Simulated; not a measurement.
# S8Au4Ba4, r2SCAN: a self-consistent calculation at fixed positions

Program: an electronic-structure code (development build), plane waves with its own PAW datasets. The cell is a known structure type with other elements put in, at an estimated volume. It was generated, and needn't be a real material.

## Input

Lengths are in Å, energies in eV and positions fractional. Keys for the starting density, mixing and convergence are left out.

```yaml
crystal:
  lattice:
    - [5.878901, 0.0, 0.0]
    - [0.0, 11.728817, 0.0]
    - [-0.740263, 0.0, 5.978947]
  atoms:
    - { symbol: S, position: [0.1249, 0.1239, 0.2668] }
    - { symbol: S, position: [0.8751, 0.6239, 0.2332] }
    - { symbol: S, position: [0.8751, 0.8761, 0.7332] }
    - { symbol: S, position: [0.1249, 0.3761, 0.7668] }
    - { symbol: S, position: [0.5699, 0.3381, 0.3916] }
    - { symbol: S, position: [0.4301, 0.8381, 0.1084] }
    - { symbol: S, position: [0.4301, 0.6619, 0.6084] }
    - { symbol: S, position: [0.5699, 0.1619, 0.8916] }
    - { symbol: Au, position: [0.5412, 0.1307, 0.3018] }
    - { symbol: Au, position: [0.4588, 0.6307, 0.1982] }
    - { symbol: Au, position: [0.4588, 0.8693, 0.6982] }
    - { symbol: Au, position: [0.5412, 0.3693, 0.8018] }
    - { symbol: Ba, position: [0.0567, 0.3796, 0.2589] }
    - { symbol: Ba, position: [0.9433, 0.8796, 0.2411] }
    - { symbol: Ba, position: [0.9433, 0.6204, 0.7411] }
    - { symbol: Ba, position: [0.0567, 0.1204, 0.7589] }
kpoints:
  mp_grid: { grid: [3, 2, 3], shift: [0.5, 0.0, 0.5] }
magnetization:
  spin_polarized: false
scf:
  occupations: { method: cold, width: 0.0153 }
  lower_state_search: "off"
hamiltonian:
  pseudopotentials: { kind: paw }
  xc: r2scan
basis:
  ecutwfc: 500
```

## Result

- Free energy: -83771.6758 eV per cell, -5235.7297 eV per atom (its zero depends on the PAW datasets)
- Energy extrapolated to zero smearing: -83771.6754 eV per cell
- Valence electrons: 164
- k-points at the start of the run: 10
- Spin: not polarised

Electrons near each atom are the smooth valence density's integral over a sphere (radii in Å: S 1.32, Au 1.40, Ba 1.40). The spheres may overlap, only waves up to 11 Å⁻¹ are summed, and the values aren't ionic charges.

| Atom | Electrons |
|---|---|
| S 1 | 5.39 |
| S 2 | 5.39 |
| S 3 | 5.39 |
| S 4 | 5.39 |
| S 5 | 5.24 |
| S 6 | 5.24 |
| S 7 | 5.24 |
| S 8 | 5.24 |
| Au 9 | 17.75 |
| Au 10 | 17.75 |
| Au 11 | 17.75 |
| Au 12 | 17.75 |
| Ba 13 | 7.41 |
| Ba 14 | 7.41 |
| Ba 15 | 7.41 |
| Ba 16 | 7.41 |

Long-wave Fourier components of the smooth valence density, as its integral over the cell times exp(-iG·r), in electrons:

| h k l | d, Å | Re | Im |
|---|---|---|---|
| 0 2 0 | 5.864 | -11.6 | 0.00 |
| 1 0 0 | 5.834 | -40.5 | 0.00 |
| 0 1 1 | 5.327 | -6.63 | 0.00 |
| 0 1 -1 | 5.327 | -6.63 | 0.00 |
| 1 1 0 | 5.224 | 2.91 | 0.00 |
| 1 -1 0 | 5.224 | -2.91 | 0.00 |
| 0 2 1 | 4.187 | -40.3 | 0.00 |
| 0 2 -1 | 4.187 | 40.3 | 0.00 |
| 1 1 -1 | 4.168 | 1.62 | 0.00 |
| 1 -1 -1 | 4.168 | 1.62 | 0.00 |
| 1 2 0 | 4.136 | 11.7 | 0.00 |
| 1 -2 0 | 4.136 | 11.7 | 0.00 |
| 1 1 1 | 3.736 | 10.9 | 0.00 |
| 1 -1 1 | 3.736 | 10.9 | 0.00 |

This state isn't known to be the ground state.
